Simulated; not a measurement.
# Cu2ZnSnS4, a composed functional +U: a self-consistent calculation at fixed positions

Program: an electronic-structure code (development build), plane waves with its own PAW datasets. The cell is a slab in vacuum. It was generated, and needn't be a real material.

## Input

Lengths are in Å, energies in eV and positions fractional. Keys for the starting density, mixing and convergence are left out.

```yaml
crystal:
  lattice:
    - [6.904097, 0.0, 0.0]
    - [-0.333062, -7.97896, 0.0]
    - [0.0, 0.0, 10.086555]
  atoms:
    - { symbol: Cu, position: [0.142661, 0.811645, 0.121597] }
    - { symbol: Cu, position: [0.634252, 0.060153, 0.11208] }
    - { symbol: Zn, position: [0.624313, 0.564232, 0.113191] }
    - { symbol: Sn, position: [0.120372, 0.306131, 0.100441] }
    - { symbol: S, position: [0.937944, 0.591789, 0.198104] }
    - { symbol: S, position: [0.474927, 0.812862, 0.17594] }
    - { symbol: S, position: [0.942335, 0.062235, 0.183536] }
    - { symbol: S, position: [0.45622, 0.32266, 0.189557] }
kpoints:
  mp_grid: { grid: [3, 3, 1], shift: [0.5, 0.0, 0.0] }
magnetization:
  spin_polarized: false
scf:
  occupations: { method: gaussian, width: 0.0282 }
  lower_state_search: "off"
hamiltonian:
  pseudopotentials: { kind: paw }
  xc:
    exchange: { pbe: { weight: 1.0, kappa: 0.703, mu: 0.1684 } }
    correlation: pbesol
  hubbard:
    projectors: all-electron-ortho-atomic
    sites: [{ species: Cu, l: d, u_eff: 3.62 }]
basis:
  ecutwfc: 420
```

## Result

- Free energy: -26079.0085 eV per cell, -3259.8761 eV per atom (its zero depends on the PAW datasets)
- Energy extrapolated to zero smearing: -26079.0064 eV per cell
- Valence electrons: 88
- k-points at the start of the run: 5
- Spin: not polarised

Electrons near each atom are the smooth valence density's integral over a sphere (radii in Å: Cu 1.40, Zn 1.40, Sn 1.40, S 1.32). The spheres may overlap, only waves up to 11 Å⁻¹ are summed, and the values aren't ionic charges.

| Atom | Electrons |
|---|---|
| Cu 1 | 18.31 |
| Cu 2 | 18.40 |
| Zn 3 | 11.21 |
| Sn 4 | 12.11 |
| S 5 | 5.15 |
| S 6 | 5.22 |
| S 7 | 5.25 |
| S 8 | 5.21 |

Eigenvalues of the Hubbard occupation matrices (for one spin):

- Cu 1 3d: 0.96 0.97 0.99 0.99 0.99
- Cu 2 3d: 0.96 0.97 0.99 0.99 0.99

Long-wave Fourier components of the smooth valence density, as its integral over the cell times exp(-iG·r), in electrons:

| h k l | d, Å | Re | Im |
|---|---|---|---|
| 0 0 1 | 10.087 | 55.1 | -60.7 |
| 0 1 0 | 7.979 | 9.32 | 3.86 |
| 1 0 0 | 6.898 | -0.17 | 0.30 |
| 0 1 1 | 6.258 | 11.3 | -4.65 |
| 0 1 -1 | 6.258 | 3.04 | 7.90 |
| 1 0 1 | 5.694 | 0.08 | -0.01 |
| 1 0 -1 | 5.694 | -1.05 | -0.40 |
| 1 -1 0 | 5.329 | -8.43 | -0.83 |
| 1 1 0 | 5.114 | 4.33 | 7.17 |
| 0 0 2 | 5.043 | -4.14 | -67.5 |
| 1 -1 1 | 4.712 | -8.57 | 6.53 |
| 1 -1 -1 | 4.712 | -4.19 | -4.81 |
| 1 1 1 | 4.561 | 7.99 | 0.50 |
| 1 1 -1 | 4.561 | -2.74 | 8.54 |

This state isn't known to be the ground state.
